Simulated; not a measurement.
# CaTiO3, LDA: a self-consistent calculation at fixed positions

Program: an electronic-structure code (development build), plane waves with its own PAW datasets. The cell is strained, with displaced atoms. It was generated, and needn't be a real material.

## Input

Lengths are in Å, energies in eV and positions fractional. Keys for the starting density, mixing and convergence are left out.

```yaml
crystal:
  lattice:
    - [3.895997, -0.053261, 0.112059]
    - [-0.053261, 3.714989, -0.102648]
    - [0.112059, -0.102648, 3.744964]
  atoms:
    - { symbol: Ca, position: [0.01892, 0.998222, 0.023544] }
    - { symbol: Ti, position: [0.486217, 0.514941, 0.516041] }
    - { symbol: O, position: [0.007249, 0.522442, 0.506425] }
    - { symbol: O, position: [0.492732, 0.006867, 0.481925] }
    - { symbol: O, position: [0.516275, 0.473067, 0.991505] }
kpoints:
  mp_grid: { grid: [5, 5, 5], shift: [0.5, 0.5, 0.0] }
magnetization:
  spin_polarized: false
scf:
  occupations: { method: fermi_dirac, width: 0.1124 }
  lower_state_search: "off"
hamiltonian:
  pseudopotentials: { kind: paw }
  xc: lda
basis:
  ecutwfc: 420
```

## Result

- Free energy: -5897.0635 eV per cell, -1179.4127 eV per atom (its zero depends on the PAW datasets)
- Energy extrapolated to zero smearing: -5897.0634 eV per cell
- Valence electrons: 40
- k-points at the start of the run: 63
- Spin: not polarised

Electrons near each atom are the smooth valence density's integral over a sphere (radii in Å: Ca 1.40, Ti 1.40, O 0.95). The spheres may overlap, only waves up to 11 Å⁻¹ are summed, and the values aren't ionic charges.

| Atom | Electrons |
|---|---|
| Ca 1 | 8.45 |
| Ti 2 | 12.80 |
| O 3 | 5.73 |
| O 4 | 5.78 |
| O 5 | 5.77 |

Long-wave Fourier components of the smooth valence density, as its integral over the cell times exp(-iG·r), in electrons:

| h k l | d, Å | Re | Im |
|---|---|---|---|
| 1 0 0 | 3.890 | -6.91 | -1.50 |
| 0 0 1 | 3.736 | -6.82 | -0.24 |
| 0 1 0 | 3.710 | -6.63 | 0.50 |
| 1 0 1 | 2.776 | 7.48 | -0.23 |
| 1 -1 0 | 2.720 | 7.27 | -1.37 |
| 0 1 -1 | 2.706 | 7.50 | 0.62 |
| 1 1 0 | 2.651 | 7.41 | 0.45 |
| 1 0 -1 | 2.620 | 7.22 | 1.74 |
| 0 1 1 | 2.564 | 7.00 | -3.80 |
| 1 -1 1 | 2.287 | 9.15 | -1.48 |
| 1 1 1 | 2.163 | 8.55 | -0.40 |
| 1 1 -1 | 2.161 | 8.73 | -1.16 |
| 1 -1 -1 | 2.120 | 8.54 | -2.07 |
| 2 0 0 | 1.945 | 16.5 | -0.61 |

This state isn't known to be the ground state.
